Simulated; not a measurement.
# GeTeSi2CeAg2, LDA: a self-consistent calculation at fixed positions

Program: an electronic-structure code (development build), plane waves with its own PAW datasets. The cell is a stack of two films. It was generated, and needn't be a real material.

## Input

Lengths are in Å, energies in eV and positions fractional. Keys for the starting density, mixing and convergence are left out.

```yaml
crystal:
  lattice:
    - [4.479175, 0.053379, 0.060857]
    - [-0.053379, -4.226653, -0.029604]
    - [0.127919, 0.062225, 8.979485]
  atoms:
    - { symbol: Ge, position: [0.9927, 0.433954, 0.148364] }
    - { symbol: Te, position: [0.463827, 0.892827, 0.176882] }
    - { symbol: Si, position: [0.556946, 0.735554, 0.59479] }
    - { symbol: Si, position: [0.932214, 0.240893, 0.906588] }
    - { symbol: Ce, position: [0.066221, 0.218311, 0.46601] }
    - { symbol: Ag, position: [0.516845, 0.234156, 0.7746] }
    - { symbol: Ag, position: [0.014751, 0.770215, 0.780072] }
kpoints:
  mp_grid: { grid: [4, 4, 2], shift: [0.0, 0.5, 0.5] }
magnetization:
  spin_polarized: false
scf:
  occupations: { method: fermi_dirac }
  lower_state_search: "off"
hamiltonian:
  pseudopotentials: { kind: paw }
  xc: lda
basis:
  ecutwfc: 420
```

## Result

- Free energy: -33573.3093 eV per cell, -4796.1870 eV per atom (its zero depends on the PAW datasets)
- Energy extrapolated to zero smearing: -33573.1356 eV per cell
- Valence electrons: 88
- k-points at the start of the run: 16
- Spin: not polarised

Electrons near each atom are the smooth valence density's integral over a sphere (radii in Å: Ge 1.40, Te 1.40, Si 1.40, Ce 1.40, Ag 1.40). The spheres may overlap, only waves up to 11 Å⁻¹ are summed, and the values aren't ionic charges.

| Atom | Electrons |
|---|---|
| Ge 1 | 12.84 |
| Te 2 | 14.02 |
| Si 3 | 3.10 |
| Si 4 | 3.65 |
| Ce 5 | 9.24 |
| Ag 6 | 18.25 |
| Ag 7 | 18.24 |

Long-wave Fourier components of the smooth valence density, as its integral over the cell times exp(-iG·r), in electrons:

| h k l | d, Å | Re | Im |
|---|---|---|---|
| 0 0 1 | 8.976 | 10.4 | 13.2 |
| 0 0 2 | 4.488 | -31.6 | -7.25 |
| 1 0 0 | 4.477 | 6.28 | -3.31 |
| 0 1 0 | 4.225 | 3.73 | -4.07 |
| 1 0 1 | 4.051 | -4.48 | 1.71 |
| 1 0 -1 | 3.963 | 2.65 | 2.07 |
| 0 1 -1 | 3.843 | -4.01 | 1.01 |
| 0 1 1 | 3.803 | -0.93 | 7.14 |
| 1 0 2 | 3.214 | 6.85 | 2.53 |
| 1 0 -2 | 3.127 | 7.69 | -3.21 |
| 1 -1 0 | 3.111 | -17.2 | -11.7 |
| 0 1 -2 | 3.097 | -8.04 | -10.5 |
| 0 1 2 | 3.056 | 0.23 | -2.13 |
| 1 1 0 | 3.036 | -12.5 | 6.71 |

This state isn't known to be the ground state.
